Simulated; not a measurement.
# In2Co3S2, r2SCAN: a self-consistent calculation at fixed positions

Program: an electronic-structure code (development build), plane waves with its own PAW datasets. The cell is strained, with displaced atoms. It was generated, and needn't be a real material.

## Input

Lengths are in Å, energies in eV and positions fractional. Keys for the starting density, mixing and convergence are left out.

```yaml
crystal:
  lattice:
    - [-0.108027, -2.958948, 4.41309]
    - [2.685243, -1.640188, -4.5237]
    - [2.852317, 1.660107, 4.401579]
  atoms:
    - { symbol: In, position: [0.999699, 0.001192, 0.996361] }
    - { symbol: Co, position: [0.001655, 0.500346, 0.500234] }
    - { symbol: Co, position: [0.489687, 0.991589, 0.495817] }
    - { symbol: Co, position: [0.999796, 0.989709, 0.501694] }
    - { symbol: S, position: [0.728651, 0.274781, 0.836735] }
    - { symbol: S, position: [0.292541, 0.72078, 0.147441] }
    - { symbol: In, position: [0.492898, 0.491218, 0.501324] }
kpoints:
  mp_grid: { grid: [4, 4, 4], shift: [0.0, 0.0, 0.0] }
magnetization:
  spin_polarized: true
scf:
  occupations: { method: fermi_dirac }
hamiltonian:
  pseudopotentials: { kind: paw }
  xc: r2scan
basis:
  ecutwfc: 500
```

## Result

- Free energy: -28432.0893 eV per cell, -4061.7270 eV per atom (its zero depends on the PAW datasets)
- Energy extrapolated to zero smearing: -28432.0444 eV per cell
- Valence electrons: 89
- k-points at the start of the run: 36
- Spin: collinear
- Total spin moment of the cell: about 3.2 μB

Electrons near each atom are the smooth valence density's integral over a sphere (radii in Å: In 1.40, Co 1.39, S 1.32). The spheres may overlap, only waves up to 11 Å⁻¹ are summed, and the values aren't ionic charges. The spin moments are the program's own, from other spheres that don't overlap.

| Atom | Electrons | Spin moment, μB |
|---|---|---|
| In 1 | 11.41 | -0.04 |
| Co 2 | 16.96 | 1.23 |
| Co 3 | 17.10 | 1.21 |
| Co 4 | 16.97 | 1.21 |
| S 5 | 5.55 | -0.04 |
| S 6 | 5.58 | -0.03 |
| In 7 | 11.57 | -0.06 |

Long-wave Fourier components of the smooth valence density, as its integral over the cell times exp(-iG·r), in electrons:

| h k l | d, Å | Re | Im |
|---|---|---|---|
| 0 0 1 | 4.554 | -39.6 | 0.34 |
| 1 -1 1 | 4.444 | 12.8 | 2.07 |
| 0 1 0 | 4.439 | 13.2 | 1.12 |
| 1 0 0 | 4.304 | 13.0 | -1.38 |
| 1 -1 0 | 3.912 | -2.66 | -0.42 |
| 0 1 -1 | 3.857 | -2.46 | -0.92 |
| 1 0 1 | 3.753 | -2.62 | 2.23 |
| 0 1 1 | 2.766 | 5.20 | -1.00 |
| 1 -2 1 | 2.755 | 6.36 | 1.16 |
| 1 -1 2 | 2.749 | 4.88 | -1.42 |
| 1 0 -1 | 2.738 | 4.88 | 0.28 |
| 2 -1 1 | 2.653 | 5.76 | -0.60 |
| 1 1 0 | 2.634 | 5.60 | -0.07 |
| 1 -1 -1 | 2.380 | 8.28 | 0.60 |

This state isn't known to be the ground state.
